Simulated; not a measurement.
# Am2O4, PBE +U: a self-consistent calculation at fixed positions

Program: an electronic-structure code (development build), plane waves with its own PAW datasets. The cell is a known structure type with other elements put in, at an estimated volume. It was generated, and needn't be a real material.

## Input

Lengths are in Å, energies in eV and positions fractional. Keys for the starting density, mixing and convergence are left out.

```yaml
crystal:
  lattice:
    - [2.72238566, 2.72238566, 0.0]
    - [-2.72238566, 2.72238566, 0.0]
    - [0.0, 0.0, 5.44477132]
  atoms:
    - { symbol: Am, position: [0.0, 0.0, 0.0], spin: 5.0 }
    - { symbol: Am, position: [0.5, 0.5, 0.5], spin: 5.0 }
    - { symbol: O, position: [0.5, 0.0, 0.25] }
    - { symbol: O, position: [0.0, 0.5, 0.75] }
    - { symbol: O, position: [0.5, 0.0, 0.75] }
    - { symbol: O, position: [0.0, 0.5, 0.25] }
kpoints:
  mp_grid: { grid: [5, 5, 4], shift: [0.5, 0.5, 0.0] }
magnetization:
  spin_polarized: true
scf:
  occupations: { method: fermi_dirac }
hamiltonian:
  pseudopotentials: { kind: paw }
  xc: pbe
  hubbard:
    projectors: all-electron-ortho-atomic
    sites: [{ species: Am, l: f, u_eff: 2.68 }]
basis:
  ecutwfc: 420
```

## Result

- Free energy: -33504.6107 eV per cell, -5584.1018 eV per atom (its zero depends on the PAW datasets)
- Energy extrapolated to zero smearing: -33504.5535 eV per cell
- Valence electrons: 58
- k-points at the start of the run: 18
- Spin: collinear
- Total spin moment of the cell: about 10.0 μB

Electrons near each atom are the smooth valence density's integral over a sphere (radii in Å: Am 1.40, O 0.95). The spheres may overlap, only waves up to 11 Å⁻¹ are summed, and the values aren't ionic charges. The spin moments are the program's own, from other spheres that don't overlap.

| Atom | Electrons | Spin moment, μB |
|---|---|---|
| Am 1 | 14.37 | 5.05 |
| Am 2 | 14.37 | 5.05 |
| O 3 | 5.67 | -0.29 |
| O 4 | 5.67 | -0.29 |
| O 5 | 5.67 | -0.29 |
| O 6 | 5.67 | -0.29 |

Long-wave Fourier components of the smooth valence density, as the integral over the cell of the density times exp(-iG·r), in electrons:

| h k l | d, Å | Re | Im |
|---|---|---|---|
| 0 1 1 | 3.143 | 18.1 | 0.00 |
| 0 1 -1 | 3.143 | 18.1 | 0.00 |
| 1 0 1 | 3.143 | 18.1 | 0.00 |
| 1 0 -1 | 3.143 | 18.1 | 0.00 |
| 0 0 2 | 2.722 | -1.65 | 0.00 |
| 1 1 0 | 2.722 | -1.65 | 0.00 |
| 1 -1 0 | 2.722 | -1.65 | 0.00 |
| 0 2 0 | 1.925 | 19.8 | 0.00 |
| 1 1 2 | 1.925 | 19.8 | 0.00 |
| 1 1 -2 | 1.925 | 19.8 | 0.00 |
| 1 -1 2 | 1.925 | 19.8 | 0.00 |
| 1 -1 -2 | 1.925 | 19.8 | 0.00 |
| 2 0 0 | 1.925 | 19.8 | 0.00 |
| 0 1 3 | 1.642 | 5.54 | 0.00 |

This state isn't known to be the ground state. An open f shell has many self-consistent states, and a run often ends in a higher one.
